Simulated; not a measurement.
# Li3GdBi2, PBE: a self-consistent calculation at fixed positions

Program: an electronic-structure code (development build), plane waves with its own PAW datasets. The cell is strained, with displaced atoms. It was generated, and needn't be a real material.

## Input

Lengths are in Å, energies in eV and positions fractional. Keys for the starting density, mixing and convergence are left out.

```yaml
crystal:
  lattice:
    - [4.586947, 0.001504, 0.012891]
    - [-2.292171, 3.958429, 0.021206]
    - [0.020452, 0.050657, 7.314644]
  atoms:
    - { symbol: Li, position: [0.358231, 0.658995, 0.640811] }
    - { symbol: Li, position: [0.60236, 0.30499, 0.389556] }
    - { symbol: Li, position: [0.032066, 0.959124, 0.496061] }
    - { symbol: Gd, position: [0.023807, 0.03998, 0.965502] }
    - { symbol: Bi, position: [0.375405, 0.557058, 0.247442] }
    - { symbol: Bi, position: [0.677985, 0.357162, 0.768694] }
kpoints:
  mp_grid: { grid: [5, 5, 3], shift: [0.5, 0.0, 0.5] }
magnetization:
  spin_polarized: false
scf:
  occupations: { method: fermi_dirac }
  lower_state_search: "off"
hamiltonian:
  pseudopotentials: { kind: paw }
  xc: pbe
basis:
  ecutwfc: 420
```

## Result

- Free energy: -34734.7070 eV per cell, -5789.1178 eV per atom (its zero depends on the PAW datasets)
- Energy extrapolated to zero smearing: -34734.2656 eV per cell
- Valence electrons: 57
- k-points at the start of the run: 38
- Spin: not polarised

Electrons near each atom are the smooth valence density's integral over a sphere (radii in Å: Li 1.40, Gd 1.40, Bi 1.40). The spheres may overlap, only waves up to 11 Å⁻¹ are summed, and the values aren't ionic charges.

| Atom | Electrons |
|---|---|
| Li 1 | 2.82 |
| Li 2 | 3.19 |
| Li 3 | 2.60 |
| Gd 4 | 15.91 |
| Bi 5 | 13.06 |
| Bi 6 | 13.12 |

Long-wave Fourier components of the smooth valence density, as its integral over the cell times exp(-iG·r), in electrons:

| h k l | d, Å | Re | Im |
|---|---|---|---|
| 0 0 1 | 7.314 | 11.1 | 3.63 |
| 1 0 0 | 3.970 | -0.07 | -0.76 |
| 1 -1 0 | 3.968 | 13.2 | 0.43 |
| 0 1 0 | 3.959 | -3.42 | -7.26 |
| 0 0 2 | 3.657 | -5.90 | 7.17 |
| 1 0 1 | 3.507 | -1.47 | 4.66 |
| 0 1 1 | 3.502 | 18.2 | 1.12 |
| 1 -1 -1 | 3.491 | -3.52 | 6.91 |
| 1 -1 1 | 3.485 | 23.7 | -3.93 |
| 1 0 -1 | 3.472 | 23.2 | -5.41 |
| 0 1 -1 | 3.462 | 1.17 | -8.69 |
| 1 0 2 | 2.706 | 14.8 | 0.83 |
| 0 1 2 | 2.705 | 26.3 | 4.13 |
| 1 -1 -2 | 2.692 | 5.62 | -4.03 |

This state isn't known to be the ground state.
